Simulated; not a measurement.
# Li2Co2O4, r2SCAN: a self-consistent calculation at fixed positions

Program: an electronic-structure code (development build), plane waves with its own PAW datasets. The cell is strained, with displaced atoms. It was generated, and needn't be a real material.

## Input

Lengths are in Å, energies in eV and positions fractional. Keys for the starting density, mixing and convergence are left out.

```yaml
crystal:
  lattice:
    - [4.092816, 2.414829, -0.011942]
    - [-1.380995, 2.443794, 0.01949]
    - [-0.017783, -1.602025, 4.586357]
  atoms:
    - { symbol: Li, position: [0.23753, 0.751512, 0.51603], spin: 0.0 }
    - { symbol: Li, position: [0.739462, 0.224798, 0.48906], spin: 0.0 }
    - { symbol: Co, position: [0.990809, 0.98133, 0.022984], spin: 3.0 }
    - { symbol: Co, position: [0.488153, 0.516238, 0.994615], spin: 3.0 }
    - { symbol: O, position: [0.132285, 0.384646, 0.773258], spin: 0.0 }
    - { symbol: O, position: [0.609348, 0.884793, 0.790129], spin: 0.0 }
    - { symbol: O, position: [0.367299, 0.065659, 0.222368], spin: 0.0 }
    - { symbol: O, position: [0.887992, 0.592514, 0.22252], spin: 0.0 }
kpoints:
  mp_grid: { grid: [4, 7, 4], shift: [0.5, 0.0, 0.5] }
magnetization:
  spin_polarized: true
scf:
  occupations: { method: fermi_dirac, width: 0.0182 }
hamiltonian:
  pseudopotentials: { kind: paw }
  xc: r2scan
basis:
  ecutwfc: 500
```

## Result

- Free energy: -12950.4752 eV per cell, -1618.8094 eV per atom (its zero depends on the PAW datasets)
- Energy extrapolated to zero smearing: -12950.4752 eV per cell
- Valence electrons: 64
- k-points at the start of the run: 56
- Spin: collinear, with every site's spin moment under 0.01 μB

Electrons near each atom are the smooth valence density's integral over a sphere (radii in Å: Li 1.40, Co 1.39, O 0.95). The spheres may overlap, only waves up to 11 Å⁻¹ are summed, and the values aren't ionic charges.

| Atom | Electrons |
|---|---|
| Li 1 | 3.96 |
| Li 2 | 3.52 |
| Co 3 | 18.26 |
| Co 4 | 18.45 |
| O 5 | 5.80 |
| O 6 | 5.84 |
| O 7 | 5.84 |
| O 8 | 5.87 |

Long-wave Fourier components of the smooth valence density, as its integral over the cell times exp(-iG·r), in electrons:

| h k l | d, Å | Re | Im |
|---|---|---|---|
| 1 0 0 | 4.678 | 0.00 | -1.35 |
| 0 0 1 | 4.594 | 28.3 | -1.58 |
| 1 0 -1 | 3.608 | -1.18 | 3.16 |
| 1 0 1 | 3.024 | 0.07 | -3.00 |
| 0 1 0 | 2.695 | 0.63 | 3.27 |
| 0 1 -1 | 2.673 | -0.56 | 5.39 |
| 1 1 -1 | 2.395 | 17.7 | 2.20 |
| 1 -1 0 | 2.367 | 15.4 | 1.53 |
| 2 0 0 | 2.339 | 18.8 | 2.38 |
| 1 1 0 | 2.304 | 10.3 | 0.36 |
| 0 0 2 | 2.297 | 10.7 | -2.09 |
| 1 -1 1 | 2.253 | 9.79 | 1.75 |
| 2 0 -1 | 2.249 | 10.2 | 4.16 |
| 1 0 -2 | 2.221 | 0.19 | 5.09 |

This state isn't known to be the ground state.
